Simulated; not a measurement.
# Ba2Zn2Se2O2, r2SCAN with spin-orbit coupling: a self-consistent calculation at fixed positions

Program: an electronic-structure code (development build), plane waves with its own PAW datasets. The cell is a known structure type with other elements put in, at an estimated volume. It was generated, and needn't be a real material.

## Input

Lengths are in Å, energies in eV and positions fractional. Keys for the starting density, mixing and convergence are left out.

```yaml
crystal:
  lattice:
    - [4.066207, 0.0, 0.0]
    - [2.033104, -6.596259, 0.0]
    - [0.0, 0.0, -6.278559]
  atoms:
    - { symbol: Ba, position: [0.39205, 0.2159, 0.75] }
    - { symbol: Ba, position: [0.60795, 0.7841, 0.25] }
    - { symbol: Zn, position: [0.09778, 0.80444, 0.75] }
    - { symbol: Zn, position: [0.90222, 0.19556, 0.25] }
    - { symbol: Se, position: [0.69394, 0.61212, 0.75] }
    - { symbol: Se, position: [0.30606, 0.38788, 0.25] }
    - { symbol: O, position: [0.0, 0.0, 0.0] }
    - { symbol: O, position: [0.0, 0.0, 0.5] }
kpoints:
  mp_grid: { grid: [5, 3, 3], shift: [0.0, 0.5, 0.5] }
magnetization:
  noncollinear: true
  spin_orbit: true
scf:
  occupations: { method: fermi_dirac }
hamiltonian:
  pseudopotentials: { kind: paw_fr }
  xc: r2scan
basis:
  ecutwfc: 500
```

## Result

- Free energy: -30646.3265 eV per cell, -3830.7908 eV per atom (its zero depends on the PAW datasets)
- Energy extrapolated to zero smearing: -30646.3265 eV per cell
- Valence electrons: 88
- k-points at the start of the run: 16
- Spin: spinor wavefunctions, with every site's spin moment under 0.01 μB

Electrons near each atom are the smooth valence density's integral over a sphere (radii in Å: Ba 1.40, Zn 1.40, Se 1.40, O 0.95). The spheres may overlap, only waves up to 11 Å⁻¹ are summed, and the values aren't ionic charges.

| Atom | Electrons |
|---|---|
| Ba 1 | 7.33 |
| Ba 2 | 7.33 |
| Zn 3 | 11.53 |
| Zn 4 | 11.53 |
| Se 5 | 15.22 |
| Se 6 | 15.22 |
| O 7 | 5.64 |
| O 8 | 5.64 |

Long-wave Fourier components of the smooth valence density, as its integral over the cell times exp(-iG·r), in electrons:

| h k l | d, Å | Re | Im |
|---|---|---|---|
| 0 1 0 | 6.596 | -0.28 | 0.00 |
| 0 1 1 | 4.548 | -24.7 | 0.00 |
| 0 1 -1 | 4.548 | 24.7 | 0.00 |
| 1 0 0 | 3.886 | 9.31 | 0.00 |
| 1 1 0 | 3.886 | 9.31 | 0.00 |
| 1 0 1 | 3.304 | -6.65 | 0.00 |
| 1 0 -1 | 3.304 | 6.65 | 0.00 |
| 1 1 1 | 3.304 | 6.65 | 0.00 |
| 1 1 -1 | 3.304 | -6.65 | 0.00 |
| 0 2 0 | 3.298 | -7.57 | 0.00 |
| 0 0 2 | 3.139 | -37.6 | 0.00 |
| 1 2 0 | 2.986 | 26.7 | 0.00 |
| 1 -1 0 | 2.986 | 26.7 | 0.00 |
| 0 2 1 | 2.920 | 13.6 | 0.00 |

This state isn't known to be the ground state.
